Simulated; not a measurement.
# AgSb, a composed functional: a self-consistent calculation at fixed positions

Program: an electronic-structure code (development build), plane waves with its own PAW datasets. The cell is a known structure type with other elements put in, at an estimated volume. It was generated, and needn't be a real material.

## Input

Lengths are in Å, energies in eV and positions fractional. Keys for the starting density, mixing and convergence are left out.

```yaml
crystal:
  lattice:
    - [0.0, 2.979646, 2.979646]
    - [2.979646, 0.0, 2.979646]
    - [2.979646, 2.979646, 0.0]
  atoms:
    - { symbol: Ag, position: [0.0, 0.0, 0.0] }
    - { symbol: Sb, position: [0.5, 0.5, 0.5] }
kpoints:
  mp_grid: { grid: [3, 3, 3], shift: [0, 0, 0] }
magnetization:
  spin_polarized: false
scf:
  occupations: { method: fermi_dirac }
hamiltonian:
  pseudopotentials: { kind: paw }
  xc:
    exchange: pbe
    correlation: pbe
    exx: { coeff: 0.188, omega: 0.304 }
basis:
  ecutwfc: 420
```

## Result

The hybrid ran on the mesh above. Its free energy and density were then corrected to a 5×5×5 mesh, by adding the change that a PBE run showed between the two meshes.

- Free energy: -14080.1725 eV per cell, -7040.0863 eV per atom (its zero depends on the PAW datasets)
- Valence electrons: 34
- k-points at the start of the run: 4
- Spin: not polarised

Electrons near each atom are the smooth valence density's integral over a sphere (radii in Å: Ag 1.40, Sb 1.40). The spheres may overlap, only waves up to 11 Å⁻¹ are summed, and the values aren't ionic charges.

| Atom | Electrons |
|---|---|
| Ag 1 | 18.00 |
| Sb 2 | 12.92 |

Long-wave Fourier components of the smooth valence density, as its integral over the cell times exp(-iG·r), in electrons:

| h k l | d, Å | Re | Im |
|---|---|---|---|
| 0 1 0 | 3.441 | 4.02 | 0.00 |
| 1 0 0 | 3.441 | 4.02 | 0.00 |
| 1 1 1 | 3.441 | 4.02 | 0.00 |
| 0 0 1 | 3.441 | 4.02 | 0.00 |
| 0 1 1 | 2.980 | 21.3 | 0.00 |
| 1 0 1 | 2.980 | 21.3 | 0.00 |
| 1 1 0 | 2.980 | 21.3 | 0.00 |
| 0 1 -1 | 2.107 | 15.2 | 0.00 |
| 1 0 -1 | 2.107 | 15.2 | 0.00 |
| 1 1 2 | 2.107 | 15.2 | 0.00 |
| 1 2 1 | 2.107 | 15.2 | 0.00 |
| 1 -1 0 | 2.107 | 15.2 | 0.00 |
| 2 1 1 | 2.107 | 15.2 | 0.00 |
| 0 1 2 | 1.797 | 2.01 | 0.00 |

This state isn't known to be the ground state.
